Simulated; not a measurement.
# Ir3ScB, PBE: a self-consistent calculation at fixed positions

Program: an electronic-structure code (development build), plane waves with its own PAW datasets. The cell is strained, with displaced atoms. It was generated, and needn't be a real material.

## Input

Lengths are in Å, energies in eV and positions fractional. Keys for the starting density, mixing and convergence are left out.

```yaml
crystal:
  lattice:
    - [3.920592, -0.078671, 0.071727]
    - [-0.078671, 4.15577, -0.040843]
    - [0.071727, -0.040843, 3.992981]
  atoms:
    - { symbol: Ir, position: [0.985618, 0.490997, 0.558638] }
    - { symbol: Ir, position: [0.495811, 0.99189, 0.452254] }
    - { symbol: Ir, position: [0.501214, 0.493751, 0.02694] }
    - { symbol: Sc, position: [0.020488, 0.970353, 0.999865] }
    - { symbol: B, position: [0.498294, 0.501108, 0.506975] }
kpoints:
  mp_grid: { grid: [5, 4, 5], shift: [0.0, 0.5, 0.5] }
magnetization:
  spin_polarized: false
scf:
  occupations: { method: gaussian, width: 0.0331 }
  lower_state_search: "off"
hamiltonian:
  pseudopotentials: { kind: paw }
  xc: pbe
basis:
  ecutwfc: 420
```

## Result

- Free energy: -38099.4311 eV per cell, -7619.8862 eV per atom (its zero depends on the PAW datasets)
- Energy extrapolated to zero smearing: -38099.4304 eV per cell
- Valence electrons: 65
- k-points at the start of the run: 50
- Spin: not polarised

Electrons near each atom are the smooth valence density's integral over a sphere (radii in Å: Ir 1.40, Sc 1.40, B 1.15). The spheres may overlap, only waves up to 11 Å⁻¹ are summed, and the values aren't ionic charges.

| Atom | Electrons |
|---|---|
| Ir 1 | 16.53 |
| Ir 2 | 16.37 |
| Ir 3 | 16.54 |
| Sc 4 | 9.93 |
| B 5 | 4.32 |

Long-wave Fourier components of the smooth valence density, as its integral over the cell times exp(-iG·r), in electrons:

| h k l | d, Å | Re | Im |
|---|---|---|---|
| 0 1 0 | 4.153 | -6.80 | 0.95 |
| 0 0 1 | 3.990 | -5.29 | -1.22 |
| 1 0 0 | 3.917 | -6.52 | -0.14 |
| 1 -1 0 | 2.906 | -2.48 | -2.45 |
| 0 1 -1 | 2.905 | -2.62 | 5.56 |
| 0 1 1 | 2.850 | -2.04 | -3.87 |
| 1 0 1 | 2.846 | -2.17 | 6.49 |
| 1 1 0 | 2.796 | -1.98 | -1.46 |
| 1 0 -1 | 2.747 | -1.36 | -8.68 |
| 1 -1 1 | 2.395 | 25.8 | -3.62 |
| 1 -1 -1 | 2.306 | 24.3 | -0.12 |
| 1 1 1 | 2.304 | 24.7 | 0.39 |
| 1 1 -1 | 2.276 | 23.8 | 3.60 |
| 0 2 0 | 2.076 | 22.8 | 3.32 |

This state isn't known to be the ground state.
